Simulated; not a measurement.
# GdRu3B2, PBE: a self-consistent calculation at fixed positions

Program: an electronic-structure code (development build), plane waves with its own PAW datasets. The cell is a known structure type with other elements put in, at an estimated volume. It was generated, and needn't be a real material.

## Input

Lengths are in Å, energies in eV and positions fractional. Keys for the starting density, mixing and convergence are left out.

```yaml
crystal:
  lattice:
    - [5.6086999, 0.0, 0.0]
    - [-2.80434945, 4.85728163, 0.0]
    - [0.0, 0.0, 3.03172997]
  atoms:
    - { symbol: Gd, position: [0.0, 0.0, 0.0], spin: 0.0 }
    - { symbol: Ru, position: [0.5, 0.0, 0.5], spin: 1.56 }
    - { symbol: Ru, position: [0.5, 0.5, 0.5], spin: 1.56 }
    - { symbol: Ru, position: [0.0, 0.5, 0.5], spin: -1.56 }
    - { symbol: B, position: [0.3333, 0.6667, 0.0] }
    - { symbol: B, position: [0.6666, 0.3333, 0.0] }
kpoints:
  mp_grid: { grid: [4, 4, 6], shift: [0.0, 0.0, 0.0] }
magnetization:
  spin_polarized: true
scf:
  occupations: { method: fermi_dirac }
hamiltonian:
  pseudopotentials: { kind: paw }
  xc: pbe
basis:
  ecutwfc: 420
```

## Result

- Free energy: -27282.8160 eV per cell, -4547.1360 eV per atom (its zero depends on the PAW datasets)
- Valence electrons: 72
- Spin: collinear
- Total spin moment of the cell: about -6.8 μB

Electrons near each atom are the smooth valence density's integral over a sphere (radii in Å: Gd 1.40, Ru 1.40, B 1.15). The spheres may overlap, only waves up to 11 Å⁻¹ are summed, and the values aren't ionic charges. The spin moments are the program's own, from other spheres that don't overlap.

| Atom | Electrons | Spin moment, μB |
|---|---|---|
| Gd 1 | 15.79 | -6.98 |
| Ru 2 | 15.39 | 0.09 |
| Ru 3 | 15.39 | 0.09 |
| Ru 4 | 15.39 | 0.09 |
| B 5 | 3.06 | 0.00 |
| B 6 | 3.06 | 0.00 |

Long-wave Fourier components of the smooth valence density, as its integral over the cell times exp(-iG·r), in electrons:

| h k l | d, Å | Re | Im |
|---|---|---|---|
| 0 1 0 | 4.857 | -1.12 | 0.00 |
| 1 0 0 | 4.857 | -1.12 | 0.00 |
| 1 -1 0 | 4.857 | -1.12 | 0.00 |
| 0 0 1 | 3.032 | -15.9 | 0.00 |
| 1 1 0 | 2.804 | 3.01 | 0.00 |
| 1 -2 0 | 2.804 | 3.01 | 0.00 |
| 2 -1 0 | 2.804 | 3.01 | 0.00 |
| 0 1 1 | 2.572 | 16.2 | 0.00 |
| 0 1 -1 | 2.572 | 16.2 | 0.00 |
| 1 0 1 | 2.572 | 16.2 | 0.00 |
| 1 0 -1 | 2.572 | 16.2 | 0.00 |
| 1 -1 1 | 2.572 | 16.2 | 0.00 |
| 1 -1 -1 | 2.572 | 16.2 | 0.00 |
| 0 2 0 | 2.429 | 30.4 | 0.00 |

This state isn't known to be the ground state.
